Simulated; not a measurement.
# KRh2P2Mn2V2Ge2, r2SCAN: a self-consistent calculation at fixed positions

Program: an electronic-structure code (development build), plane waves with its own PAW datasets. The cell is a stack of two films. It was generated, and needn't be a real material.

## Input

Lengths are in Å, energies in eV and positions fractional. Keys for the starting density, mixing and convergence are left out.

```yaml
crystal:
  lattice:
    - [3.910514, -0.020276, -0.012333]
    - [0.020276, -3.811103, 0.002399]
    - [-0.041222, -0.008019, 12.916696]
  atoms:
    - { symbol: K, position: [0.093548, 0.379625, 0.302789] }
    - { symbol: Rh, position: [0.109522, 0.877336, 0.056792], spin: 1.0 }
    - { symbol: Rh, position: [0.593889, 0.377607, 0.054972], spin: -1.0 }
    - { symbol: P, position: [0.602798, 0.902387, 0.442556] }
    - { symbol: P, position: [0.599237, 0.873099, 0.163936] }
    - { symbol: Mn, position: [0.369043, 0.682941, 0.763648], spin: 4.5 }
    - { symbol: Mn, position: [0.851912, 0.190978, 0.766894], spin: -4.5 }
    - { symbol: V, position: [0.369878, 0.178724, 0.645907], spin: 2.0 }
    - { symbol: V, position: [0.872757, 0.694143, 0.888167], spin: -2.0 }
    - { symbol: Ge, position: [0.361334, 0.179719, 0.89697] }
    - { symbol: Ge, position: [0.870261, 0.691475, 0.633372] }
kpoints:
  mp_grid: { grid: [5, 5, 2], shift: [0.5, 0.0, 0.0] }
magnetization:
  spin_polarized: true
scf:
  occupations: { method: fermi_dirac }
hamiltonian:
  pseudopotentials: { kind: paw }
  xc: r2scan
basis:
  ecutwfc: 500
```

## Result

- Free energy: -38140.5779 eV per cell, -3467.3253 eV per atom (its zero depends on the PAW datasets)
- Energy extrapolated to zero smearing: -38140.4720 eV per cell
- Valence electrons: 137
- k-points at the start of the run: 26
- Spin: collinear
- Total spin moment of the cell: about -0.7 μB

Electrons near each atom are the smooth valence density's integral over a sphere (radii in Å: K 1.40, Rh 1.40, P 1.39, Mn 1.40, V 1.40, Ge 1.40). The spheres may overlap, only waves up to 11 Å⁻¹ are summed, and the values aren't ionic charges. The spin moments are the program's own, from other spheres that don't overlap.

| Atom | Electrons | Spin moment, μB |
|---|---|---|
| K 1 | 7.88 | 0.01 |
| Rh 2 | 16.50 | 0.05 |
| Rh 3 | 16.54 | 0.04 |
| P 4 | 4.02 | 0.34 |
| P 5 | 4.80 | 0.00 |
| Mn 6 | 15.00 | -2.54 |
| Mn 7 | 15.00 | -2.54 |
| V 8 | 12.26 | 1.75 |
| V 9 | 12.45 | 1.51 |
| Ge 10 | 13.45 | 0.02 |
| Ge 11 | 13.14 | 0.00 |

Long-wave Fourier components of the smooth valence density, as its integral over the cell times exp(-iG·r), in electrons:

| h k l | d, Å | Re | Im |
|---|---|---|---|
| 0 0 1 | 12.916 | 32.8 | 40.5 |
| 0 0 2 | 6.458 | -7.46 | -10.8 |
| 0 0 3 | 4.306 | 16.5 | -16.6 |
| 1 0 0 | 3.910 | -0.36 | -0.89 |
| 0 1 0 | 3.811 | 0.59 | -0.27 |
| 1 0 -1 | 3.749 | -0.58 | -0.05 |
| 1 0 1 | 3.736 | -5.13 | -5.28 |
| 0 1 1 | 3.656 | -0.48 | 0.39 |
| 0 1 -1 | 3.654 | 3.65 | -4.17 |
| 1 0 -2 | 3.354 | -6.86 | -1.07 |
| 1 0 2 | 3.336 | -0.41 | 3.68 |
| 0 1 2 | 3.284 | 9.88 | 1.53 |
| 0 1 -2 | 3.280 | -1.60 | 4.63 |
| 0 0 4 | 3.229 | -9.88 | -17.2 |

This state isn't known to be the ground state.
